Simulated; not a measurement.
# Mn, a composed functional: a self-consistent calculation at fixed positions

Program: an electronic-structure code (development build), plane waves with its own PAW datasets. The system is an isolated atom, molecule or cluster in a periodic box.

## Input

Lengths are in Å, energies in eV and positions fractional. Keys for the starting density, mixing and convergence are left out.

```yaml
crystal:
  lattice:
    - [9.17543, 0.0, 0.0]
    - [0.0, 10.180648, 0.0]
    - [0.0, 0.0, 8.875484]
  atoms:
    - { symbol: Mn, position: [0.535733, 0.447258, 0.822188] }
kpoints:
  mp_grid: { grid: [1, 1, 1], shift: [0.0, 0.0, 0.0] }
magnetization:
  spin_polarized: false
scf:
  occupations: { method: fermi_dirac }
  lower_state_search: "off"
hamiltonian:
  pseudopotentials: { kind: paw }
  xc: { exchange: { rpbe: 0.49, slater: 0.51 }, correlation: lda }
basis:
  ecutwfc: 420
```

## Result

- Free energy: -3877.0496 eV per cell, -3877.0496 eV per atom (its zero depends on the PAW datasets)
- Energy extrapolated to zero smearing: -3876.6437 eV per cell
- Valence electrons: 15
- k-points at the start of the run: 1
- Spin: not polarised

Electrons near each atom are the smooth valence density's integral over a sphere (radii in Å: Mn 1.40). The spheres may overlap, only waves up to 11 Å⁻¹ are summed, and the values aren't ionic charges.

| Atom | Electrons |
|---|---|
| Mn 1 | 13.70 |

Long-wave Fourier components of the smooth valence density, as its integral over the cell times exp(-iG·r), in electrons:

| h k l | d, Å | Re | Im |
|---|---|---|---|
| 0 1 0 | 10.181 | -13.6 | -4.68 |
| 1 0 0 | 9.175 | -13.9 | 3.17 |
| 0 0 1 | 8.876 | 6.21 | 12.7 |
| 1 1 0 | 6.816 | 13.6 | 1.46 |
| 1 -1 0 | 6.816 | 11.6 | -7.22 |
| 0 1 1 | 6.690 | -1.66 | -13.5 |
| 0 1 -1 | 6.690 | -9.64 | 9.65 |
| 1 0 1 | 6.379 | -8.49 | -10.5 |
| 1 0 -1 | 6.379 | -3.07 | 13.2 |
| 1 1 1 | 5.406 | 4.43 | 12.3 |
| 1 1 -1 | 5.406 | 6.94 | -11.1 |
| 1 -1 1 | 5.406 | 11.1 | 6.95 |
| 1 -1 -1 | 5.406 | -1.33 | -13.0 |
| 0 2 0 | 5.090 | 10.1 | 7.91 |

This state isn't known to be the ground state.
